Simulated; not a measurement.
# Zn2GaCuSe4, BLYP: a self-consistent calculation at fixed positions

Program: an electronic-structure code (development build), plane waves with its own PAW datasets. The cell is a known structure type with other elements put in, at an estimated volume. It was generated, and needn't be a real material.

## Input

Lengths are in Å, energies in eV and positions fractional. Keys for the starting density, mixing and convergence are left out.

```yaml
crystal:
  lattice:
    - [0.0, 5.639897, 0.0]
    - [5.639897, 0.0, 0.0]
    - [2.819949, 2.819949, -5.567382]
  atoms:
    - { symbol: Zn, position: [0.75, 0.25, 0.5] }
    - { symbol: Zn, position: [0.25, 0.75, 0.5] }
    - { symbol: Ga, position: [0.0, 0.0, 0.0] }
    - { symbol: Cu, position: [0.5, 0.5, 0.0] }
    - { symbol: Se, position: [0.62745, 0.62745, 0.25288] }
    - { symbol: Se, position: [0.37255, 0.88033, 0.74712] }
    - { symbol: Se, position: [0.11967, 0.11967, 0.25288] }
    - { symbol: Se, position: [0.88033, 0.37255, 0.74712] }
kpoints:
  mp_grid: { grid: [4, 4, 3], shift: [0.0, 0.0, 0.0] }
magnetization:
  spin_polarized: false
scf:
  occupations: { method: fermi_dirac, width: 0.137 }
  lower_state_search: "off"
hamiltonian:
  pseudopotentials: { kind: paw }
  xc: blyp
basis:
  ecutwfc: 420
```

## Result

- Free energy: -39009.4703 eV per cell, -4876.1838 eV per atom (its zero depends on the PAW datasets)
- Energy extrapolated to zero smearing: -39009.4646 eV per cell
- Valence electrons: 120
- k-points at the start of the run: 17
- Spin: not polarised

Electrons near each atom are the smooth valence density's integral over a sphere (radii in Å: Zn 1.40, Ga 1.40, Cu 1.40, Se 1.40). The spheres may overlap, only waves up to 11 Å⁻¹ are summed, and the values aren't ionic charges.

| Atom | Electrons |
|---|---|
| Zn 1 | 11.37 |
| Zn 2 | 11.37 |
| Ga 3 | 12.12 |
| Cu 4 | 18.47 |
| Se 5 | 15.16 |
| Se 6 | 15.16 |
| Se 7 | 15.16 |
| Se 8 | 15.16 |

Long-wave Fourier components of the smooth valence density, as its integral over the cell times exp(-iG·r), in electrons:

| h k l | d, Å | Re | Im |
|---|---|---|---|
| 0 0 1 | 5.567 | 6.64 | 0.00 |
| 0 1 1 | 5.031 | -5.11 | 0.00 |
| 0 1 0 | 5.031 | -5.11 | 0.00 |
| 1 0 0 | 5.031 | -5.11 | 0.00 |
| 1 0 1 | 5.031 | -5.11 | 0.00 |
| 1 -1 0 | 3.988 | 7.35 | 0.00 |
| 1 1 1 | 3.988 | 7.35 | 0.00 |
| 1 1 0 | 3.242 | 42.0 | -45.8 |
| 1 1 2 | 3.242 | 42.0 | 45.8 |
| 1 -1 -1 | 3.242 | 42.0 | 45.8 |
| 1 -1 1 | 3.242 | 42.0 | -45.8 |
| 0 1 2 | 3.100 | -6.47 | 0.00 |
| 1 0 2 | 3.100 | -6.47 | 0.00 |
| 0 1 -1 | 3.100 | -6.47 | 0.00 |

This state isn't known to be the ground state.
